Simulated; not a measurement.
# Ba6Bi6Na6, RPBE: a self-consistent calculation at fixed positions

Program: an electronic-structure code (development build), plane waves with its own PAW datasets. The cell is a slab in vacuum. It was generated, and needn't be a real material.

## Input

Lengths are in Å, energies in eV and positions fractional. Keys for the starting density, mixing and convergence are left out.

```yaml
crystal:
  lattice:
    - [8.656899, 0.0, 0.0]
    - [4.322851, -7.50836, 0.0]
    - [0.0, 0.0, 25.18122698]
  atoms:
    - { symbol: Ba, position: [0.578135, 0.450662, 0.4451848] }
    - { symbol: Ba, position: [0.549851, 0.455951, 0.66244695] }
    - { symbol: Ba, position: [0.017009, 0.561982, 0.43868231] }
    - { symbol: Ba, position: [0.989267, 0.573789, 0.64232254] }
    - { symbol: Ba, position: [0.435681, 0.024036, 0.43731495] }
    - { symbol: Ba, position: [0.405506, 0.004368, 0.65830327] }
    - { symbol: Bi, position: [0.986573, 0.025919, 0.45524054] }
    - { symbol: Bi, position: [0.961647, 0.977038, 0.64940324] }
    - { symbol: Na, position: [0.010568, 0.226772, 0.34138825] }
    - { symbol: Na, position: [0.0351, 0.171984, 0.55254752] }
    - { symbol: Na, position: [0.719551, 0.010206, 0.3381614] }
    - { symbol: Na, position: [0.753121, 0.957677, 0.55111487] }
    - { symbol: Na, position: [0.224204, 0.766009, 0.34286322] }
    - { symbol: Na, position: [0.229944, 0.752493, 0.54555935] }
    - { symbol: Bi, position: [0.684234, 0.662117, 0.33755305] }
    - { symbol: Bi, position: [0.663246, 0.677145, 0.5627324] }
    - { symbol: Bi, position: [0.290619, 0.380342, 0.34109054] }
    - { symbol: Bi, position: [0.319941, 0.333742, 0.54402269] }
kpoints:
  mp_grid: { grid: [3, 3, 1], shift: [0.0, 0.0, 0.0] }
magnetization:
  spin_polarized: false
scf:
  occupations: { method: fermi_dirac }
  lower_state_search: "off"
hamiltonian:
  pseudopotentials: { kind: paw }
  xc: rpbe
efield:
  axis: 3
  dipole_correction: true
basis:
  ecutwfc: 420
```

## Result

- Free energy: -119170.2761 eV per cell, -6620.5709 eV per atom (its zero depends on the PAW datasets)
- Energy extrapolated to zero smearing: -119170.1207 eV per cell
- Valence electrons: 204
- k-points at the start of the run: 5
- Spin: not polarised

Electrons near each atom are the smooth valence density's integral over a sphere (radii in Å: Ba 1.40, Bi 1.40, Na 1.40). The spheres may overlap, only waves up to 11 Å⁻¹ are summed, and the values aren't ionic charges.

| Atom | Electrons |
|---|---|
| Ba 1 | 7.34 |
| Ba 2 | 7.32 |
| Ba 3 | 7.39 |
| Ba 4 | 7.40 |
| Ba 5 | 7.35 |
| Ba 6 | 7.33 |
| Bi 7 | 12.91 |
| Bi 8 | 12.87 |
| Na 9 | 8.21 |
| Na 10 | 8.30 |
| Na 11 | 8.21 |
| Na 12 | 8.32 |
| Na 13 | 8.22 |
| Na 14 | 8.27 |
| Bi 15 | 12.84 |
| Bi 16 | 12.97 |
| Bi 17 | 12.90 |
| Bi 18 | 12.92 |

Long-wave Fourier components of the smooth valence density, as the integral over the cell of the density times exp(-iG·r), in electrons:

| h k l | d, Å | Re | Im |
|---|---|---|---|
| 0 0 1 | 25.181 | -151 | -8.46 |
| 0 0 2 | 12.591 | 38.7 | 3.72 |
| 0 0 3 | 8.394 | 40.2 | 14.0 |
| 0 1 0 | 7.508 | 5.34 | 5.83 |
| 1 0 0 | 7.502 | 9.73 | -1.05 |
| 1 1 0 | 7.497 | 0.09 | 4.96 |
| 0 1 1 | 7.195 | -9.34 | 6.22 |
| 0 1 -1 | 7.195 | -2.09 | -12.9 |
| 1 0 1 | 7.190 | -11.6 | 5.06 |
| 1 0 -1 | 7.190 | -5.71 | -1.18 |
| 1 1 1 | 7.186 | -1.58 | 4.24 |
| 1 1 -1 | 7.186 | -0.15 | -11.5 |
| 0 1 2 | 6.449 | 12.5 | -10.9 |
| 0 1 -2 | 6.449 | -0.91 | 6.66 |

This state isn't known to be the ground state.
